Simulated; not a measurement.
# Li2S2O6F2, r2SCAN: a self-consistent calculation at fixed positions

Program: an electronic-structure code (development build), plane waves with its own PAW datasets. The cell is a known structure type with other elements put in, at an estimated volume, with no exact symmetry. It was generated, and needn't be a real material.

## Input

Lengths are in Å, energies in eV and positions fractional. Keys for the starting density, mixing and convergence are left out.

```yaml
crystal:
  lattice:
    - [4.1583237, 3.79303265, -0.01497679]
    - [4.15214161, -3.78610424, 0.0298498]
    - [-0.00867312, 0.02929624, -4.83263829]
  atoms:
    - { symbol: Li, position: [0.192116, 0.804164, 0.009144] }
    - { symbol: Li, position: [0.806934, 0.19708, 0.00595] }
    - { symbol: S, position: [0.288247, 0.287187, 0.727161] }
    - { symbol: S, position: [0.704617, 0.706006, 0.274074] }
    - { symbol: O, position: [0.531985, 0.215267, 0.786304] }
    - { symbol: O, position: [0.780907, 0.465225, 0.215074] }
    - { symbol: O, position: [0.465002, 0.788163, 0.213498] }
    - { symbol: O, position: [0.210711, 0.527901, 0.773309] }
    - { symbol: F, position: [0.268183, 0.27092, 0.417179] }
    - { symbol: F, position: [0.725964, 0.735059, 0.577732] }
    - { symbol: O, position: [0.132347, 0.128773, 0.821603] }
    - { symbol: O, position: [0.867757, 0.86314, 0.170681] }
kpoints:
  mp_grid: { grid: [3, 3, 4], shift: [0.0, 0.0, 0.0] }
magnetization:
  spin_polarized: false
scf:
  occupations: { method: fermi_dirac }
  lower_state_search: "off"
hamiltonian:
  pseudopotentials: { kind: paw }
  xc: r2scan
basis:
  ecutwfc: 500
```

## Result

- Free energy: -7253.9509 eV per cell, -604.4959 eV per atom (its zero depends on the PAW datasets)
- Energy extrapolated to zero smearing: -7253.9509 eV per cell
- Valence electrons: 68
- k-points at the start of the run: 19
- Spin: not polarised

Electrons near each atom are the smooth valence density's integral over a sphere (radii in Å: Li 1.40, S 1.32, O 0.95, F 0.96). The spheres may overlap, only waves up to 11 Å⁻¹ are summed, and the values aren't ionic charges.

| Atom | Electrons |
|---|---|
| Li 1 | 3.63 |
| Li 2 | 3.69 |
| S 3 | 11.32 |
| S 4 | 11.22 |
| O 5 | 6.04 |
| O 6 | 6.08 |
| O 7 | 6.06 |
| O 8 | 6.09 |
| F 9 | 6.92 |
| F 10 | 6.94 |
| O 11 | 6.13 |
| O 12 | 6.08 |

Long-wave Fourier components of the smooth valence density, as its integral over the cell times exp(-iG·r), in electrons:

| h k l | d, Å | Re | Im |
|---|---|---|---|
| 1 0 0 | 5.604 | -3.23 | -0.13 |
| 0 1 0 | 5.595 | -2.97 | -0.11 |
| 0 0 1 | 4.832 | 1.81 | -0.19 |
| 1 1 0 | 4.155 | -14.9 | -0.24 |
| 1 -1 0 | 3.789 | 16.5 | 0.06 |
| 0 1 -1 | 3.678 | -9.78 | -0.18 |
| 1 0 1 | 3.671 | 18.4 | 0.73 |
| 1 0 -1 | 3.648 | -9.86 | 0.15 |
| 0 1 1 | 3.637 | 18.6 | 0.21 |
| 1 1 -1 | 3.156 | 24.3 | 0.27 |
| 1 1 1 | 3.145 | 2.22 | -0.47 |
| 1 -1 1 | 2.999 | -10.6 | -0.62 |
| 1 -1 -1 | 2.965 | -9.93 | -0.97 |
| 2 0 0 | 2.802 | -16.7 | -0.79 |

This state isn't known to be the ground state.
